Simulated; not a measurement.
# Nd2Ba2Fe4O10, PBE: a self-consistent calculation at fixed positions

Program: an electronic-structure code (development build), plane waves with its own PAW datasets. The cell is a slab in vacuum. It was generated, and needn't be a real material.

## Input

Lengths are in Å, energies in eV and positions fractional. Keys for the starting density, mixing and convergence are left out.

```yaml
crystal:
  lattice:
    - [4.026315, 0.0, 0.0]
    - [-0.10394, -7.794203, 0.0]
    - [0.0, 0.0, 19.567177]
  atoms:
    - { symbol: Nd, position: [0.988182, 0.499028, 0.05316] }
    - { symbol: Nd, position: [0.007146, 0.507957, 0.257178] }
    - { symbol: Ba, position: [0.997267, 0.002645, 0.050844] }
    - { symbol: Ba, position: [0.995039, 0.012232, 0.258317] }
    - { symbol: Fe, position: [0.492054, 0.260945, 0.155046] }
    - { symbol: Fe, position: [0.506278, 0.274692, 0.361858] }
    - { symbol: Fe, position: [0.503838, 0.748149, 0.154734] }
    - { symbol: Fe, position: [0.506051, 0.754349, 0.361845] }
    - { symbol: O, position: [0.505394, 0.008015, 0.155052] }
    - { symbol: O, position: [0.49441, 0.016145, 0.362369] }
    - { symbol: O, position: [0.502832, 0.304833, 0.051071] }
    - { symbol: O, position: [0.496046, 0.315173, 0.258215] }
    - { symbol: O, position: [0.511648, 0.696076, 0.05017] }
    - { symbol: O, position: [0.494337, 0.702607, 0.256212] }
    - { symbol: O, position: [0.001563, 0.310637, 0.152892] }
    - { symbol: O, position: [0.003399, 0.32208, 0.360132] }
    - { symbol: O, position: [0.99094, 0.702172, 0.155449] }
    - { symbol: O, position: [0.999451, 0.70685, 0.362468] }
kpoints:
  mp_grid: { grid: [5, 3, 1], shift: [0.5, 0.0, 0.0] }
magnetization:
  spin_polarized: false
scf:
  occupations: { method: fermi_dirac }
  lower_state_search: "off"
hamiltonian:
  pseudopotentials: { kind: paw }
  xc: pbe
basis:
  ecutwfc: 420
```

## Result

- Free energy: -50158.4298 eV per cell, -2786.5794 eV per atom (its zero depends on the PAW datasets)
- Energy extrapolated to zero smearing: -50157.5107 eV per cell
- Valence electrons: 172
- k-points at the start of the run: 8
- Spin: not polarised

Electrons near each atom are the smooth valence density's integral over a sphere (radii in Å: Nd 1.40, Ba 1.40, Fe 1.40, O 0.95). The spheres may overlap, only waves up to 11 Å⁻¹ are summed, and the values aren't ionic charges.

| Atom | Electrons |
|---|---|
| Nd 1 | 11.46 |
| Nd 2 | 11.43 |
| Ba 3 | 7.31 |
| Ba 4 | 7.34 |
| Fe 5 | 15.86 |
| Fe 6 | 15.49 |
| Fe 7 | 15.84 |
| Fe 8 | 15.42 |
| O 9 | 5.60 |
| O 10 | 5.50 |
| O 11 | 5.55 |
| O 12 | 5.59 |
| O 13 | 5.54 |
| O 14 | 5.59 |
| O 15 | 5.61 |
| O 16 | 5.52 |
| O 17 | 5.60 |
| O 18 | 5.51 |

Long-wave Fourier components of the smooth valence density, as the integral over the cell of the density times exp(-iG·r), in electrons:

| h k l | d, Å | Re | Im |
|---|---|---|---|
| 0 0 1 | 19.567 | 27.5 | -125 |
| 0 0 2 | 9.784 | -32.3 | -14.6 |
| 0 1 0 | 7.794 | -15.3 | -0.13 |
| 0 1 1 | 7.241 | -6.72 | 9.81 |
| 0 1 -1 | 7.241 | -6.69 | -10.3 |
| 0 0 3 | 6.522 | 16.0 | -29.5 |
| 0 1 2 | 6.096 | 1.34 | 3.21 |
| 0 1 -2 | 6.096 | 1.64 | -3.68 |
| 0 1 3 | 5.002 | -6.25 | -1.53 |
| 0 1 -3 | 5.002 | -5.33 | 0.98 |
| 0 0 4 | 4.892 | -39.6 | -16.1 |
| 0 1 4 | 4.143 | -9.83 | 9.38 |
| 0 1 -4 | 4.143 | -8.34 | -8.35 |
| 1 0 0 | 4.026 | -34.2 | 1.48 |

This state isn't known to be the ground state. Spin polarisation was switched off, and a magnetic state may lie much lower.
